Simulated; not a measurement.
# Ca2Cl2F2, a composed functional: a self-consistent calculation at fixed positions

Program: an electronic-structure code (development build), plane waves with its own PAW datasets. The cell is disordered. It was generated, and needn't be a real material.

## Input

Lengths are in Å, energies in eV and positions fractional. Keys for the starting density, mixing and convergence are left out.

```yaml
crystal:
  lattice:
    - [4.536587, 0.524143, -0.253164]
    - [-0.565639, 5.531014, -0.114313]
    - [0.44617, 0.487651, 4.336497]
  atoms:
    - { symbol: Ca, position: [0.476874, 0.799504, 0.263807] }
    - { symbol: Ca, position: [0.792393, 0.424647, 0.795805] }
    - { symbol: Cl, position: [0.962821, 0.019875, 0.488415] }
    - { symbol: Cl, position: [0.27407, 0.295701, 0.177548] }
    - { symbol: F, position: [0.285313, 0.627818, 0.794159] }
    - { symbol: F, position: [0.494503, 0.042921, 0.738193] }
kpoints:
  mp_grid: { grid: [4, 3, 4], shift: [0.5, 0.5, 0.5] }
magnetization:
  spin_polarized: false
scf:
  occupations: { method: fermi_dirac }
  lower_state_search: "off"
hamiltonian:
  pseudopotentials: { kind: paw }
  xc: { exchange: b88, correlation: lda }
basis:
  ecutwfc: 420
```

## Result

- Free energy: -7533.8691 eV per cell, -1255.6448 eV per atom (its zero depends on the PAW datasets)
- Energy extrapolated to zero smearing: -7533.8680 eV per cell
- Valence electrons: 48
- k-points at the start of the run: 24
- Spin: not polarised

Electrons near each atom are the smooth valence density's integral over a sphere (radii in Å: Ca 1.40, Cl 1.28, F 0.96). The spheres may overlap, only waves up to 11 Å⁻¹ are summed, and the values aren't ionic charges.

| Atom | Electrons |
|---|---|
| Ca 1 | 8.38 |
| Ca 2 | 8.33 |
| Cl 3 | 6.36 |
| Cl 4 | 6.36 |
| F 5 | 6.73 |
| F 6 | 6.73 |

Long-wave Fourier components of the smooth valence density, as its integral over the cell times exp(-iG·r), in electrons:

| h k l | d, Å | Re | Im |
|---|---|---|---|
| 0 1 0 | 5.543 | 1.49 | 0.58 |
| 1 0 0 | 4.566 | -8.92 | -4.74 |
| 0 0 1 | 4.365 | -0.23 | 7.31 |
| 0 1 1 | 3.570 | -5.92 | -6.21 |
| 1 1 0 | 3.541 | 0.00 | -5.35 |
| 1 -1 0 | 3.508 | -7.68 | 6.42 |
| 0 1 -1 | 3.305 | -10.1 | 3.20 |
| 1 0 1 | 3.251 | -7.35 | -1.83 |
| 1 0 -1 | 3.068 | 0.96 | -2.88 |
| 1 1 1 | 2.888 | -5.43 | 3.41 |
| 0 2 0 | 2.772 | 3.63 | 0.46 |
| 1 -1 -1 | 2.742 | -8.99 | 10.8 |
| 1 -1 1 | 2.727 | 3.43 | -12.9 |
| 1 1 -1 | 2.630 | 0.74 | -3.30 |

This state isn't known to be the ground state.
